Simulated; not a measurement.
# Sr2Mn2O6, PBEsol +U: a self-consistent calculation at fixed positions

Program: an electronic-structure code (development build), plane waves with its own PAW datasets. The cell is a known structure type with other elements put in, at an estimated volume. It was generated, and needn't be a real material.

## Input

Lengths are in Å, energies in eV and positions fractional. Keys for the starting density, mixing and convergence are left out.

```yaml
crystal:
  lattice:
    - [7.836898, 0.0, 0.0]
    - [0.0, 3.918449, 0.0]
    - [0.0, 0.0, 3.918449]
  atoms:
    - { symbol: Sr, position: [0.0, 0.0, 0.0] }
    - { symbol: Sr, position: [0.5, 0.0, 0.0] }
    - { symbol: Mn, position: [0.25, 0.5, 0.5], spin: 4.5 }
    - { symbol: Mn, position: [0.75, 0.5, 0.5], spin: -4.5 }
    - { symbol: O, position: [0.25, 0.5, 0.0] }
    - { symbol: O, position: [0.75, 0.5, 0.0] }
    - { symbol: O, position: [0.0, 0.5, 0.5] }
    - { symbol: O, position: [0.5, 0.5, 0.5] }
    - { symbol: O, position: [0.25, 0.0, 0.5] }
    - { symbol: O, position: [0.75, 0.0, 0.5] }
kpoints:
  mp_grid: { grid: [3, 5, 5], shift: [0.0, 0.5, 0.5] }
magnetization:
  spin_polarized: true
scf:
  occupations: { method: fermi_dirac, width: 0.0142 }
hamiltonian:
  pseudopotentials: { kind: paw }
  xc: pbesol
  hubbard:
    projectors: all-electron-ortho-atomic
    sites: [{ species: Mn, l: d, u: 3.72, j: 0.71 }]
    double_counting: amf
basis:
  ecutwfc: 420
```

## Result

- Free energy: -18096.2782 eV per cell, -1809.6278 eV per atom (its zero depends on the PAW datasets)
- Energy extrapolated to zero smearing: -18096.2782 eV per cell
- Valence electrons: 86
- k-points at the start of the run: 38 (the crystal's symmetry wasn't imposed)
- Spin: collinear
- Total spin moment of the cell: about 0.0 μB

Electrons near each atom are the smooth valence density's integral over a sphere (radii in Å: Sr 1.40, Mn 1.40, O 0.95). The spheres may overlap, only waves up to 11 Å⁻¹ are summed, and the values aren't ionic charges. The spin moments are the program's own, from other spheres that don't overlap.

| Atom | Electrons | Spin moment, μB |
|---|---|---|
| Sr 1 | 8.05 | 0.00 |
| Sr 2 | 8.05 | 0.00 |
| Mn 3 | 15.24 | 0.65 |
| Mn 4 | 15.24 | -0.65 |
| O 5 | 5.64 | 0.11 |
| O 6 | 5.64 | -0.11 |
| O 7 | 5.63 | 0.00 |
| O 8 | 5.63 | 0.00 |
| O 9 | 5.64 | 0.11 |
| O 10 | 5.64 | -0.11 |

Long-wave Fourier components of the smooth valence density, as its integral over the cell times exp(-iG·r), in electrons:

| h k l | d, Å | Re | Im |
|---|---|---|---|
| 0 0 1 | 3.918 | -21.2 | 0.00 |
| 0 1 0 | 3.918 | -21.2 | 0.00 |
| 2 0 0 | 3.918 | -21.3 | 0.00 |
| 0 1 1 | 2.771 | 19.2 | 0.00 |
| 0 1 -1 | 2.771 | 19.1 | 0.00 |
| 2 0 1 | 2.771 | 19.1 | 0.00 |
| 2 0 -1 | 2.771 | 19.1 | 0.00 |
| 2 1 0 | 2.771 | 19.1 | 0.00 |
| 2 -1 0 | 2.771 | 19.1 | 0.00 |
| 2 1 1 | 2.262 | 10.4 | 0.00 |
| 2 1 -1 | 2.262 | 10.4 | 0.00 |
| 2 -1 1 | 2.262 | 10.4 | 0.00 |
| 2 -1 -1 | 2.262 | 10.4 | 0.00 |
| 0 0 2 | 1.959 | 36.2 | 0.00 |

This state isn't known to be the ground state.
